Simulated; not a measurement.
# Al5Br4Se2Ga2, PBE: a self-consistent calculation at fixed positions

Program: an electronic-structure code (development build), plane waves with its own PAW datasets. The cell is a stack of two films. It was generated, and needn't be a real material.

## Input

Lengths are in Å, energies in eV and positions fractional. Keys for the starting density, mixing and convergence are left out.

```yaml
crystal:
  lattice:
    - [5.642406, 0.018325, -0.076296]
    - [1.418932, -3.832812, 0.036094]
    - [-0.192288, -0.210016, 14.94582]
  atoms:
    - { symbol: Al, position: [0.851434, 0.304776, 0.228647] }
    - { symbol: Al, position: [0.864504, 0.292363, 0.539859] }
    - { symbol: Al, position: [0.444642, 0.511016, 0.074264] }
    - { symbol: Al, position: [0.457468, 0.499106, 0.38029] }
    - { symbol: Br, position: [0.376415, 0.031192, 0.236058] }
    - { symbol: Br, position: [0.372838, 0.035634, 0.535486] }
    - { symbol: Br, position: [0.961712, 0.723899, 0.074894] }
    - { symbol: Br, position: [0.953201, 0.750106, 0.379184] }
    - { symbol: Se, position: [0.974281, 0.566812, 0.926646] }
    - { symbol: Se, position: [0.386473, 0.879495, 0.793666] }
    - { symbol: Ga, position: [0.829893, 0.135744, 0.787144] }
    - { symbol: Ga, position: [0.55572, 0.288409, 0.929941] }
    - { symbol: Al, position: [0.002742, 0.568118, 0.692778] }
kpoints:
  mp_grid: { grid: [4, 5, 2], shift: [0.5, 0.0, 0.5] }
magnetization:
  spin_polarized: false
scf:
  occupations: { method: fermi_dirac, width: 0.1235 }
  lower_state_search: "off"
hamiltonian:
  pseudopotentials: { kind: paw }
  xc: pbe
basis:
  ecutwfc: 420
```

## Result

- Free energy: -32323.3619 eV per cell, -2486.4125 eV per atom (its zero depends on the PAW datasets)
- Energy extrapolated to zero smearing: -32323.2410 eV per cell
- Valence electrons: 101
- k-points at the start of the run: 20
- Spin: not polarised

Electrons near each atom are the smooth valence density's integral over a sphere (radii in Å: Al 1.40, Br 1.40, Se 1.40, Ga 1.40). The spheres may overlap, only waves up to 11 Å⁻¹ are summed, and the values aren't ionic charges.

| Atom | Electrons |
|---|---|
| Al 1 | 1.67 |
| Al 2 | 1.68 |
| Al 3 | 1.86 |
| Al 4 | 1.68 |
| Br 5 | 6.06 |
| Br 6 | 6.03 |
| Br 7 | 6.17 |
| Br 8 | 6.07 |
| Se 9 | 14.97 |
| Se 10 | 14.79 |
| Ga 11 | 11.83 |
| Ga 12 | 11.86 |
| Al 13 | 1.76 |

Long-wave Fourier components of the smooth valence density, as its integral over the cell times exp(-iG·r), in electrons:

| h k l | d, Å | Re | Im |
|---|---|---|---|
| 0 0 1 | 14.937 | 25.0 | 24.4 |
| 0 0 2 | 7.469 | -3.88 | 29.2 |
| 1 0 0 | 5.295 | 1.15 | 3.84 |
| 1 0 -1 | 5.046 | 7.51 | 10.7 |
| 0 0 3 | 4.979 | -12.3 | 4.65 |
| 1 0 1 | 4.938 | -0.70 | 3.85 |
| 1 0 -2 | 4.392 | 12.6 | 2.24 |
| 1 0 2 | 4.251 | 0.80 | 3.83 |
| 0 1 0 | 3.836 | 5.77 | 0.93 |
| 1 1 0 | 3.788 | -4.91 | 3.64 |
| 0 1 1 | 3.741 | -7.89 | 5.12 |
| 0 0 4 | 3.734 | 7.63 | -2.38 |
| 1 0 -3 | 3.692 | 8.31 | 7.86 |
| 0 1 -1 | 3.691 | -15.8 | -8.74 |

This state isn't known to be the ground state.
